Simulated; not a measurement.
# Ho2O8V2, a composed functional: a self-consistent calculation at fixed positions

Program: an electronic-structure code (development build), plane waves with its own PAW datasets. The cell matches entry 1527820 of the Crystallography Open Database, at 1.045 times its volume per atom.

## Input

Lengths are in Å, energies in eV and positions fractional. Keys for the starting density, mixing and convergence are left out.

```yaml
crystal:
  lattice:
    - [-3.582109, 3.582109, 3.171131]
    - [3.582109, -3.582109, 3.171131]
    - [3.582109, 3.582109, -3.171131]
  atoms:
    - { symbol: Ho, position: [0.0, 0.0, 0.0] }
    - { symbol: Ho, position: [0.75, 0.25, 0.5] }
    - { symbol: O, position: [0.54, 0.35, 0.19] }
    - { symbol: O, position: [0.1, 0.41, 0.31] }
    - { symbol: O, position: [0.16, 0.35, 0.81] }
    - { symbol: O, position: [0.1, 0.79, 0.69] }
    - { symbol: O, position: [0.21, 0.9, 0.31] }
    - { symbol: O, position: [0.65, 0.46, 0.81] }
    - { symbol: O, position: [0.59, 0.9, 0.69] }
    - { symbol: O, position: [0.65, 0.84, 0.19] }
    - { symbol: V, position: [0.5, 0.5, 0.0] }
    - { symbol: V, position: [0.25, 0.75, 0.5] }
kpoints:
  mp_grid: { grid: [4, 4, 4], shift: [0.0, 0.0, 0.0] }
magnetization:
  spin_polarized: false
scf:
  occupations: { method: cold, width: 0.0102 }
hamiltonian:
  pseudopotentials: { kind: paw }
  xc: { exchange: r2scan, correlation: pbesol }
basis:
  ecutwfc: 500
```

## Result

- Free energy: -33094.5704 eV per cell, -2757.8809 eV per atom (its zero depends on the PAW datasets)
- Energy extrapolated to zero smearing: -33094.5704 eV per cell
- Valence electrons: 116
- k-points at the start of the run: 36 (the crystal's symmetry wasn't imposed)
- Spin: not polarised

Electrons near each atom are the smooth valence density's integral over a sphere (radii in Å: Ho 1.40, O 0.95, V 1.40). The spheres may overlap, only waves up to 11 Å⁻¹ are summed, and the values aren't ionic charges.

| Atom | Electrons |
|---|---|
| Ho 1 | 18.71 |
| Ho 2 | 18.71 |
| O 3 | 5.82 |
| O 4 | 5.82 |
| O 5 | 5.82 |
| O 6 | 5.82 |
| O 7 | 5.82 |
| O 8 | 5.82 |
| O 9 | 5.82 |
| O 10 | 5.82 |
| V 11 | 15.58 |
| V 12 | 15.58 |

Long-wave Fourier components of the smooth valence density, as its integral over the cell times exp(-iG·r), in electrons:

| h k l | d, Å | Re | Im |
|---|---|---|---|
| 0 1 0 | 4.749 | 3.31 | -3.31 |
| 0 1 -1 | 4.749 | 3.31 | 3.31 |
| 1 0 0 | 4.749 | 3.31 | 3.31 |
| 1 0 -1 | 4.749 | 3.31 | -3.31 |
| 1 -1 1 | 3.582 | 53.2 | 0.00 |
| 1 -1 -1 | 3.582 | 53.2 | 0.00 |
| 2 -1 -1 | 2.860 | -0.80 | -0.80 |
| 0 1 1 | 2.860 | -0.80 | -0.80 |
| 0 1 -2 | 2.860 | -0.80 | 0.80 |
| 1 0 1 | 2.860 | -0.80 | 0.80 |
| 1 0 -2 | 2.860 | -0.80 | -0.80 |
| 1 -2 0 | 2.860 | -0.80 | 0.80 |
| 1 -2 1 | 2.860 | -0.80 | -0.80 |
| 2 -1 0 | 2.860 | -0.80 | 0.80 |

This state isn't known to be the ground state.
